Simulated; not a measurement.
# Fe4C4O12, PBE +U: a self-consistent calculation at fixed positions

Program: an electronic-structure code (development build), plane waves with its own PAW datasets. The cell matches entry 9016491 of the Crystallography Open Database, at 1.032 times its volume per atom.

## Input

Lengths are in Å, energies in eV and positions fractional. Keys for the starting density, mixing and convergence are left out.

```yaml
crystal:
  lattice:
    - [2.32747568, -1.3437623, 9.71002443]
    - [-2.32747568, 1.3437724, 4.85501221]
    - [2.32747568, 4.0313071, 0.0]
  atoms:
    - { symbol: Fe, position: [0.0, 0.0, 0.0], spin: 4.0 }
    - { symbol: Fe, position: [0.5, 0.0, 0.5], spin: 4.0 }
    - { symbol: Fe, position: [0.0, 0.5, 0.5], spin: 4.0 }
    - { symbol: Fe, position: [0.5, 0.5, 0.0], spin: 4.0 }
    - { symbol: C, position: [0.25, 0.25, 0.0] }
    - { symbol: C, position: [0.75, 0.25, 0.5] }
    - { symbol: C, position: [0.25, 0.75, 0.5] }
    - { symbol: C, position: [0.75, 0.75, 0.0] }
    - { symbol: O, position: [0.3882, 0.9736, 0.1382] }
    - { symbol: O, position: [0.8882, 0.9736, 0.6382] }
    - { symbol: O, position: [0.1118, 0.5264, 0.1382] }
    - { symbol: O, position: [0.6118, 0.5264, 0.6382] }
    - { symbol: O, position: [0.25, 0.25, 0.7236] }
    - { symbol: O, position: [0.75, 0.25, 0.2236] }
    - { symbol: O, position: [0.1118, 0.0264, 0.3618] }
    - { symbol: O, position: [0.6118, 0.0264, 0.8618] }
    - { symbol: O, position: [0.3882, 0.4736, 0.3618] }
    - { symbol: O, position: [0.8882, 0.4736, 0.8618] }
    - { symbol: O, position: [0.25, 0.75, 0.7764] }
    - { symbol: O, position: [0.75, 0.75, 0.2764] }
kpoints:
  mp_grid: { grid: [3, 5, 4], shift: [0.5, 0.0, 0.0] }
magnetization:
  spin_polarized: true
scf:
  occupations: { method: fermi_dirac, width: 0.0142 }
hamiltonian:
  pseudopotentials: { kind: paw }
  xc: pbe
  hubbard:
    projectors: all-electron-ortho-atomic
    sites: [{ species: Fe, l: d, u: 1.97, j: 0.9 }]
basis:
  ecutwfc: 420
```

## Result

- Free energy: -25727.3719 eV per cell, -1286.3686 eV per atom (its zero depends on the PAW datasets)
- Energy extrapolated to zero smearing: -25727.3719 eV per cell
- Valence electrons: 152
- k-points at the start of the run: 24
- Spin: collinear
- Total spin moment of the cell: about 0.0 μB

Electrons near each atom are the smooth valence density's integral over a sphere (radii in Å: Fe 1.40, C 1.06, O 0.95). The spheres may overlap, only waves up to 11 Å⁻¹ are summed, and the values aren't ionic charges. The spin moments are the program's own, from other spheres that don't overlap.

| Atom | Electrons | Spin moment, μB |
|---|---|---|
| Fe 1 | 15.59 | 0.00 |
| Fe 2 | 15.59 | 0.00 |
| Fe 3 | 15.59 | 0.00 |
| Fe 4 | 15.59 | 0.00 |
| C 5 | 5.96 | 0.00 |
| C 6 | 5.96 | 0.00 |
| C 7 | 5.96 | 0.00 |
| C 8 | 5.96 | 0.00 |
| O 9 | 5.99 | 0.00 |
| O 10 | 5.99 | 0.00 |
| O 11 | 5.99 | 0.00 |
| O 12 | 5.99 | 0.00 |
| O 13 | 5.99 | 0.01 |
| O 14 | 5.99 | 0.01 |
| O 15 | 5.99 | 0.00 |
| O 16 | 5.99 | 0.00 |
| O 17 | 5.99 | 0.00 |
| O 18 | 5.99 | 0.00 |
| O 19 | 5.99 | 0.01 |
| O 20 | 5.99 | 0.01 |

Long-wave Fourier components of the smooth valence density, as its integral over the cell times exp(-iG·r), in electrons:

| h k l | d, Å | Re | Im |
|---|---|---|---|
| 1 0 1 | 3.885 | -0.04 | 0.00 |
| 1 0 -1 | 3.885 | 0.04 | 0.00 |
| 1 1 1 | 3.527 | 26.8 | 0.00 |
| 1 1 -1 | 3.527 | 26.8 | 0.00 |
| 2 0 0 | 3.527 | 26.6 | 0.00 |
| 2 2 0 | 2.702 | 60.9 | 0.00 |
| 3 1 1 | 2.702 | 60.8 | 0.00 |
| 3 1 -1 | 2.702 | 60.8 | 0.00 |
| 4 2 0 | 2.428 | -11.8 | 0.00 |
| 0 0 2 | 2.328 | 25.7 | 0.00 |
| 1 -1 1 | 2.328 | 25.6 | 0.00 |
| 1 -1 -1 | 2.328 | 25.6 | 0.00 |
| 1 2 1 | 2.099 | -29.6 | 0.00 |
| 1 2 -1 | 2.099 | 29.6 | 0.00 |

A later search on this cell and these settings reached a state 4.4 meV per atom lower, so the state above isn't the ground state.
